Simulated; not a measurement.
# Ag4I2, PBEsol with spin-orbit coupling: a self-consistent calculation at fixed positions

Program: an electronic-structure code (development build), plane waves with its own PAW datasets. The cell is a known structure type with other elements put in, then strained and with its atoms displaced. It was generated, and needn't be a real material.

## Input

Lengths are in Å, energies in eV and positions fractional. Keys for the starting density, mixing and convergence are left out.

```yaml
crystal:
  lattice:
    - [-0.068783, 4.364037, 3.972928]
    - [4.010486, -0.086148, 3.990292]
    - [4.043258, 4.414174, -0.11892]
  atoms:
    - { symbol: Ag, position: [0.597241, 0.565959, 0.696948] }
    - { symbol: Ag, position: [0.114048, 0.568165, 0.647324] }
    - { symbol: Ag, position: [0.635551, 0.704058, 0.095075] }
    - { symbol: Ag, position: [0.639506, 0.128024, 0.580841] }
    - { symbol: I, position: [0.997488, 0.954371, 0.996504] }
    - { symbol: I, position: [0.263319, 0.297421, 0.25508] }
kpoints:
  mp_grid: { grid: [4, 4, 4], shift: [0.5, 0.0, 0.5] }
magnetization:
  noncollinear: true
  spin_orbit: true
scf:
  occupations: { method: methfessel_paxton, width: 0.0123 }
hamiltonian:
  pseudopotentials: { kind: paw_fr }
  xc: pbesol
basis:
  ecutwfc: 420
```

## Result

- Free energy: -44966.8835 eV per cell, -7494.4806 eV per atom (its zero depends on the PAW datasets)
- Energy extrapolated to zero smearing: -44966.8835 eV per cell
- Valence electrons: 110
- k-points at the start of the run: 32
- Spin: spinor wavefunctions, with every site's spin moment under 0.01 μB

Electrons near each atom are the smooth valence density's integral over a sphere (radii in Å: Ag 1.40, I 1.40). The spheres may overlap, only waves up to 11 Å⁻¹ are summed, and the values aren't ionic charges.

| Atom | Electrons |
|---|---|
| Ag 1 | 17.95 |
| Ag 2 | 17.94 |
| Ag 3 | 17.95 |
| Ag 4 | 17.92 |
| I 5 | 15.03 |
| I 6 | 15.01 |

Long-wave Fourier components of the smooth valence density, as its integral over the cell times exp(-iG·r), in electrons:

| h k l | d, Å | Re | Im |
|---|---|---|---|
| 0 0 1 | 4.891 | -2.49 | 13.5 |
| 0 1 0 | 4.831 | -13.6 | 7.77 |
| 1 0 0 | 4.816 | -9.38 | 9.73 |
| 1 1 1 | 4.706 | -3.10 | -4.40 |
| 1 0 1 | 4.430 | -2.08 | 2.68 |
| 0 1 1 | 4.060 | 2.81 | 7.02 |
| 1 1 0 | 4.039 | -4.43 | 11.4 |
| 0 1 -1 | 3.034 | 17.5 | 27.2 |
| 1 -1 0 | 3.007 | 18.8 | 6.70 |
| 1 1 2 | 2.980 | 18.2 | 13.0 |
| 2 1 1 | 2.938 | 18.1 | -13.4 |
| 1 0 -1 | 2.900 | 17.1 | 2.83 |
| 1 2 1 | 2.828 | 9.81 | -9.90 |
| 1 0 2 | 2.650 | 20.9 | 24.8 |

This state isn't known to be the ground state.
